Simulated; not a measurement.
# K4F4, PBE: a self-consistent calculation at fixed positions

Program: an electronic-structure code (development build), plane waves with its own PAW datasets. The cell is strained, with displaced atoms. It was generated, and needn't be a real material.

## Input

Lengths are in Å, energies in eV and positions fractional. Keys for the starting density, mixing and convergence are left out.

```yaml
crystal:
  lattice:
    - [-2.693185, 0.039045, 2.714833]
    - [2.740624, -5.395937, 2.684181]
    - [2.640516, 5.37392, 2.740255]
  atoms:
    - { symbol: K, position: [0.993359, 0.98393, 0.993307] }
    - { symbol: K, position: [0.013246, 0.528305, 0.506774] }
    - { symbol: K, position: [0.508166, 0.001427, 0.494918] }
    - { symbol: K, position: [0.537564, 0.487881, 0.993207] }
    - { symbol: F, position: [0.011437, 0.244898, 0.744117] }
    - { symbol: F, position: [0.957237, 0.740526, 0.252832] }
    - { symbol: F, position: [0.493272, 0.244351, 0.279872] }
    - { symbol: F, position: [0.49492, 0.740066, 0.728266] }
kpoints:
  mp_grid: { grid: [5, 3, 3], shift: [0.0, 0.0, 0.0] }
magnetization:
  spin_polarized: false
scf:
  occupations: { method: fermi_dirac }
  lower_state_search: "off"
hamiltonian:
  pseudopotentials: { kind: paw }
  xc: pbe
basis:
  ecutwfc: 420
```

## Result

- Free energy: -9394.9644 eV per cell, -1174.3706 eV per atom (its zero depends on the PAW datasets)
- Energy extrapolated to zero smearing: -9394.9644 eV per cell
- Valence electrons: 64
- k-points at the start of the run: 23
- Spin: not polarised

Electrons near each atom are the smooth valence density's integral over a sphere (radii in Å: K 1.40, F 0.96). The spheres may overlap, only waves up to 11 Å⁻¹ are summed, and the values aren't ionic charges.

| Atom | Electrons |
|---|---|
| K 1 | 7.84 |
| K 2 | 7.90 |
| K 3 | 7.89 |
| K 4 | 7.86 |
| F 5 | 6.68 |
| F 6 | 6.69 |
| F 7 | 6.68 |
| F 8 | 6.69 |

Long-wave Fourier components of the smooth valence density, as its integral over the cell times exp(-iG·r), in electrons:

| h k l | d, Å | Re | Im |
|---|---|---|---|
| 0 1 0 | 6.249 | -0.28 | 1.40 |
| 0 0 1 | 6.214 | -2.66 | 0.76 |
| 0 1 -1 | 5.384 | -0.24 | 0.02 |
| 1 0 0 | 3.823 | -0.09 | 2.23 |
| 0 1 1 | 3.820 | 0.01 | -0.92 |
| 1 0 1 | 3.283 | 3.63 | 2.29 |
| 1 -1 0 | 3.269 | 1.78 | -2.18 |
| 0 2 -1 | 3.256 | 2.35 | 3.65 |
| 1 1 0 | 3.254 | -1.98 | 1.34 |
| 0 1 -2 | 3.241 | -2.76 | -0.08 |
| 1 0 -1 | 3.230 | -0.16 | 1.17 |
| 1 -1 1 | 3.148 | -1.72 | -1.56 |
| 0 2 0 | 3.124 | -2.19 | -2.23 |
| 0 0 2 | 3.107 | -1.28 | 1.11 |

This state isn't known to be the ground state.
